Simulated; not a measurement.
# Lu2Se4, PBE: a self-consistent calculation at fixed positions

Program: an electronic-structure code (development build), plane waves with its own PAW datasets. The cell is a known structure type with other elements put in, then strained and with its atoms displaced. It was generated, and needn't be a real material.

## Input

Lengths are in Å, energies in eV and positions fractional. Keys for the starting density, mixing and convergence are left out.

```yaml
crystal:
  lattice:
    - [3.309301, 0.001238, -0.03423]
    - [-1.653578, 2.896036, 0.031177]
    - [-0.135168, 0.064117, 13.102681]
  atoms:
    - { symbol: Lu, position: [0.295177, 0.654411, 0.247732] }
    - { symbol: Lu, position: [0.696214, 0.342751, 0.750089] }
    - { symbol: Se, position: [0.338121, 0.667566, 0.613217] }
    - { symbol: Se, position: [0.619563, 0.286845, 0.109895] }
    - { symbol: Se, position: [0.310189, 0.644133, 0.877691] }
    - { symbol: Se, position: [0.675568, 0.365331, 0.373108] }
kpoints:
  mp_grid: { grid: [6, 6, 2], shift: [0.5, 0.5, 0.5] }
magnetization:
  spin_polarized: false
scf:
  occupations: { method: fermi_dirac }
  lower_state_search: "off"
hamiltonian:
  pseudopotentials: { kind: paw }
  xc: pbe
basis:
  ecutwfc: 420
```

## Result

- Free energy: -51344.2407 eV per cell, -8557.3734 eV per atom (its zero depends on the PAW datasets)
- Energy extrapolated to zero smearing: -51344.1532 eV per cell
- Valence electrons: 114
- k-points at the start of the run: 36
- Spin: not polarised

Electrons near each atom are the smooth valence density's integral over a sphere (radii in Å: Lu 1.40, Se 1.40). The spheres may overlap, only waves up to 11 Å⁻¹ are summed, and the values aren't ionic charges.

| Atom | Electrons |
|---|---|
| Lu 1 | 23.52 |
| Lu 2 | 23.51 |
| Se 3 | 15.13 |
| Se 4 | 15.11 |
| Se 5 | 15.27 |
| Se 6 | 15.30 |

Long-wave Fourier components of the smooth valence density, as its integral over the cell times exp(-iG·r), in electrons:

| h k l | d, Å | Re | Im |
|---|---|---|---|
| 0 0 1 | 13.100 | 0.89 | -0.07 |
| 0 0 2 | 6.550 | -40.3 | -0.17 |
| 0 0 3 | 4.367 | 0.61 | 0.37 |
| 0 0 4 | 3.275 | -8.55 | -6.43 |
| 0 1 0 | 2.897 | -40.3 | -0.87 |
| 1 0 0 | 2.874 | -32.4 | -2.46 |
| 1 -1 0 | 2.872 | -40.5 | -0.97 |
| 0 1 1 | 2.834 | 5.92 | -4.28 |
| 0 1 -1 | 2.822 | -1.60 | -1.98 |
| 1 -1 -1 | 2.819 | -2.44 | -0.09 |
| 1 0 -1 | 2.815 | 6.43 | -2.62 |
| 1 0 1 | 2.800 | -8.95 | -0.36 |
| 1 -1 1 | 2.792 | -0.49 | -0.86 |
| 0 1 2 | 2.659 | 15.8 | -5.40 |

This state isn't known to be the ground state.
